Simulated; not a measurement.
# Mn2Ga2O6, a composed functional: a self-consistent calculation at fixed positions

Program: an electronic-structure code (development build), plane waves with its own PAW datasets. The cell is a known structure type with other elements put in, then strained and with its atoms displaced. It was generated, and needn't be a real material.

## Input

Lengths are in Å, energies in eV and positions fractional. Keys for the starting density, mixing and convergence are left out.

```yaml
crystal:
  lattice:
    - [-0.005525, -3.003785, 4.172889]
    - [2.212705, -1.623283, -4.126943]
    - [2.983169, 1.692244, 4.167036]
  atoms:
    - { symbol: Mn, position: [0.587039, 0.351682, 0.068025] }
    - { symbol: Mn, position: [0.368263, 0.587828, 0.890857] }
    - { symbol: Ga, position: [0.835637, 0.180954, 0.453449] }
    - { symbol: Ga, position: [0.145314, 0.823405, 0.525988] }
    - { symbol: O, position: [0.074766, 0.555382, 0.752094] }
    - { symbol: O, position: [0.429787, 0.182355, 0.728756] }
    - { symbol: O, position: [0.769173, 0.966783, 0.749255] }
    - { symbol: O, position: [0.992691, 0.446642, 0.238326] }
    - { symbol: O, position: [0.524882, 0.718373, 0.230278] }
    - { symbol: O, position: [0.254576, 0.052148, 0.248474] }
kpoints:
  mp_grid: { grid: [4, 5, 4], shift: [0.0, 0.5, 0.5] }
magnetization:
  spin_polarized: false
scf:
  occupations: { method: fermi_dirac }
  lower_state_search: "off"
hamiltonian:
  pseudopotentials: { kind: paw }
  xc: { exchange: r2scan, correlation: pbe }
basis:
  ecutwfc: 500
```

## Result

- Free energy: -18796.3256 eV per cell, -1879.6326 eV per atom (its zero depends on the PAW datasets)
- Energy extrapolated to zero smearing: -18796.2220 eV per cell
- Valence electrons: 92
- k-points at the start of the run: 40
- Spin: not polarised

Electrons near each atom are the smooth valence density's integral over a sphere (radii in Å: Mn 1.40, Ga 1.40, O 0.95). The spheres may overlap, only waves up to 11 Å⁻¹ are summed, and the values aren't ionic charges.

| Atom | Electrons |
|---|---|
| Mn 1 | 15.41 |
| Mn 2 | 15.04 |
| Ga 3 | 12.68 |
| Ga 4 | 13.25 |
| O 5 | 5.75 |
| O 6 | 5.88 |
| O 7 | 5.69 |
| O 8 | 5.82 |
| O 9 | 5.87 |
| O 10 | 5.72 |

Long-wave Fourier components of the smooth valence density, as its integral over the cell times exp(-iG·r), in electrons:

| h k l | d, Å | Re | Im |
|---|---|---|---|
| 0 0 1 | 4.510 | 0.60 | 1.42 |
| 1 0 0 | 4.336 | -6.26 | -5.60 |
| 1 -1 1 | 4.154 | 5.00 | 0.78 |
| 0 1 0 | 4.040 | -6.99 | -3.60 |
| 0 1 -1 | 3.762 | -14.6 | -2.20 |
| 1 0 1 | 3.646 | -18.3 | -1.94 |
| 1 -1 0 | 3.635 | -11.4 | 0.81 |
| 1 0 -1 | 2.779 | -27.7 | -0.40 |
| 1 -1 2 | 2.687 | -25.1 | -7.46 |
| 0 1 1 | 2.580 | -25.6 | -2.78 |
| 2 -1 1 | 2.568 | 20.6 | 6.96 |
| 1 1 0 | 2.554 | 22.6 | 7.05 |
| 1 -2 1 | 2.475 | 21.8 | 0.88 |
| 0 1 -2 | 2.368 | 4.06 | -0.24 |

This state isn't known to be the ground state.
